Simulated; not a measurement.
# C2PtRb2, HSE06: a self-consistent calculation at fixed positions

Program: an electronic-structure code (development build), plane waves with its own PAW datasets. The cell is strained, with displaced atoms. It was generated, and needn't be a real material.

## Input

Lengths are in Å, energies in eV and positions fractional. Keys for the starting density, mixing and convergence are left out.

```yaml
crystal:
  lattice:
    - [5.335095, 8.7e-05, 0.001804]
    - [-2.667473, 4.624749, -2.0e-05]
    - [0.001756, 0.000991, 5.196536]
  atoms:
    - { symbol: C, position: [0.984358, 0.971923, 0.374608] }
    - { symbol: C, position: [0.017649, 0.980401, 0.612622] }
    - { symbol: Pt, position: [0.980991, 0.983065, 0.006859] }
    - { symbol: Rb, position: [0.324968, 0.664466, 0.287017] }
    - { symbol: Rb, position: [0.638092, 0.31212, 0.745486] }
kpoints:
  mp_grid: { grid: [3, 3, 2], shift: [0, 0, 0] }
magnetization:
  spin_polarized: false
scf:
  occupations: { method: fermi_dirac }
hamiltonian:
  pseudopotentials: { kind: paw }
  xc: hse06
basis:
  ecutwfc: 420
```

## Result

The hybrid ran on the mesh above. Its free energy and density were then corrected to a 4×4×4 mesh, by adding the change that a PBE run showed between the two meshes.

- Free energy: -19567.0237 eV per cell, -3913.4047 eV per atom (its zero depends on the PAW datasets)
- Valence electrons: 44
- k-points at the start of the run: 10
- Spin: not polarised

Electrons near each atom are the smooth valence density's integral over a sphere (radii in Å: C 1.06, Pt 1.40, Rb 1.40). The spheres may overlap, only waves up to 11 Å⁻¹ are summed, and the values aren't ionic charges.

| Atom | Electrons |
|---|---|
| C 1 | 4.44 |
| C 2 | 4.33 |
| Pt 3 | 17.34 |
| Rb 4 | 7.48 |
| Rb 5 | 7.48 |

Long-wave Fourier components of the smooth valence density, as its integral over the cell times exp(-iG·r), in electrons:

| h k l | d, Å | Re | Im |
|---|---|---|---|
| 0 0 1 | 5.197 | 8.50 | -0.67 |
| 0 1 0 | 4.625 | 15.4 | 2.12 |
| 1 0 0 | 4.622 | 14.2 | 0.90 |
| 1 -1 0 | 4.621 | 14.9 | -1.08 |
| 0 1 1 | 3.455 | 17.8 | -0.21 |
| 1 0 1 | 3.455 | 1.23 | 0.73 |
| 0 1 -1 | 3.454 | 0.05 | -0.05 |
| 1 -1 1 | 3.454 | 17.7 | -0.49 |
| 1 -1 -1 | 3.453 | 0.31 | 0.40 |
| 1 0 -1 | 3.452 | 16.4 | 4.11 |
| 1 1 0 | 2.670 | 20.1 | 4.01 |
| 1 -2 0 | 2.669 | 20.3 | -2.31 |
| 2 -1 0 | 2.667 | 20.2 | 1.73 |
| 0 0 2 | 2.598 | 3.39 | 0.47 |

This state isn't known to be the ground state.
